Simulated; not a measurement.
# H6, PBE: a self-consistent calculation at fixed positions

Program: an electronic-structure code (development build), plane waves with its own PAW datasets. The cell is a known structure type with other elements put in, at an estimated volume. It was generated, and needn't be a real material.

## Input

Lengths are in Å, energies in eV and positions fractional. Keys for the starting density, mixing and convergence are left out.

```yaml
crystal:
  lattice:
    - [2.858348, 0.0, 0.0]
    - [-1.429174, 2.475405, 0.0]
    - [0.0, 0.0, 4.873042]
  atoms:
    - { symbol: H, position: [0.0, 0.0, 0.25] }
    - { symbol: H, position: [0.0, 0.0, 0.75] }
    - { symbol: H, position: [0.6667, 0.3333, 0.0] }
    - { symbol: H, position: [0.3333, 0.6667, 0.25] }
    - { symbol: H, position: [0.3334, 0.6667, 0.75] }
    - { symbol: H, position: [0.6667, 0.3333, 0.5] }
kpoints:
  mp_grid: { grid: [7, 7, 4], shift: [0.0, 0.0, 0.0] }
magnetization:
  spin_polarized: false
scf:
  occupations: { method: methfessel_paxton, width: 0.0124 }
  lower_state_search: "off"
hamiltonian:
  pseudopotentials: { kind: paw }
  xc: pbe
basis:
  ecutwfc: 420
```

## Result

- Free energy: -86.4648 eV per cell, -14.4108 eV per atom (its zero depends on the PAW datasets)
- Energy extrapolated to zero smearing: -86.4647 eV per cell
- Valence electrons: 6
- k-points at the start of the run: 75
- Spin: not polarised

Electrons near each atom are the smooth valence density's integral over a sphere (radii in Å: H 0.66). The spheres may overlap, only waves up to 11 Å⁻¹ are summed, and the values aren't ionic charges.

| Atom | Electrons |
|---|---|
| H 1 | 0.45 |
| H 2 | 0.45 |
| H 3 | 0.42 |
| H 4 | 0.45 |
| H 5 | 0.45 |
| H 6 | 0.42 |

Long-wave Fourier components of the smooth valence density, as its integral over the cell times exp(-iG·r), in electrons:

| h k l | d, Å | Re | Im |
|---|---|---|---|
| 0 0 2 | 2.437 | -0.93 | 0.00 |
| 0 1 2 | 1.736 | -0.46 | -0.80 |
| 0 1 -2 | 1.736 | -0.46 | -0.80 |
| 1 0 2 | 1.736 | -0.46 | 0.80 |
| 1 0 -2 | 1.736 | -0.46 | 0.80 |
| 1 -1 2 | 1.736 | -0.46 | -0.80 |
| 1 -1 -2 | 1.736 | -0.46 | -0.80 |
| 1 1 0 | 1.429 | 0.85 | 0.00 |
| 1 -2 0 | 1.429 | 0.85 | 0.00 |
| 2 -1 0 | 1.429 | 0.85 | 0.00 |
| 1 1 2 | 1.233 | -0.20 | 0.00 |
| 1 1 -2 | 1.233 | -0.20 | 0.00 |
| 1 -2 2 | 1.233 | -0.20 | 0.00 |
| 1 -2 -2 | 1.233 | -0.20 | 0.00 |

This state isn't known to be the ground state.
